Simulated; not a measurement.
# ScHg, HSE06 with spin-orbit coupling: a self-consistent calculation at fixed positions

Program: an electronic-structure code (development build), plane waves with its own PAW datasets. The cell is a known structure type with other elements put in, at an estimated volume. It was generated, and needn't be a real material.

## Input

Lengths are in Å, energies in eV and positions fractional. Keys for the starting density, mixing and convergence are left out.

```yaml
crystal:
  lattice:
    - [3.547771, 0.0, 0.0]
    - [0.0, 3.547771, 0.0]
    - [0.0, 0.0, 3.547771]
  atoms:
    - { symbol: Sc, position: [0.5, 0.5, 0.5] }
    - { symbol: Hg, position: [0.0, 0.0, 0.0] }
kpoints:
  mp_grid: { grid: [3, 3, 3], shift: [0, 0, 0] }
magnetization:
  noncollinear: true
  spin_orbit: true
scf:
  occupations: { method: fermi_dirac }
hamiltonian:
  pseudopotentials: { kind: paw_fr }
  xc: hse06
basis:
  ecutwfc: 420
```

## Result

The hybrid ran on the mesh above. Its free energy and density were then corrected to a 5×5×5 mesh, by adding the change that a PBE run showed between the two meshes.

- Free energy: -15968.9683 eV per cell, -7984.4841 eV per atom (its zero depends on the PAW datasets)
- Valence electrons: 31
- k-points at the start of the run: 4
- Spin: spinor wavefunctions, with every site's spin moment under 0.01 μB

Electrons near each atom are the smooth valence density's integral over a sphere (radii in Å: Sc 1.40, Hg 1.40). The spheres may overlap, only waves up to 11 Å⁻¹ are summed, and the values aren't ionic charges.

| Atom | Electrons |
|---|---|
| Sc 1 | 9.30 |
| Hg 2 | 18.71 |

Long-wave Fourier components of the smooth valence density, as its integral over the cell times exp(-iG·r), in electrons:

| h k l | d, Å | Re | Im |
|---|---|---|---|
| 0 0 1 | 3.548 | 7.11 | 0.00 |
| 0 1 0 | 3.548 | 7.11 | 0.00 |
| 1 0 0 | 3.548 | 7.11 | 0.00 |
| 0 1 1 | 2.509 | 15.7 | 0.00 |
| 0 1 -1 | 2.509 | 15.7 | 0.00 |
| 1 0 1 | 2.509 | 15.7 | 0.00 |
| 1 0 -1 | 2.509 | 15.7 | 0.00 |
| 1 1 0 | 2.509 | 15.7 | 0.00 |
| 1 -1 0 | 2.509 | 15.7 | 0.00 |
| 1 1 1 | 2.048 | 3.70 | 0.00 |
| 1 1 -1 | 2.048 | 3.70 | 0.00 |
| 1 -1 1 | 2.048 | 3.70 | 0.00 |
| 1 -1 -1 | 2.048 | 3.70 | 0.00 |
| 0 0 2 | 1.774 | 9.60 | 0.00 |

This state isn't known to be the ground state.
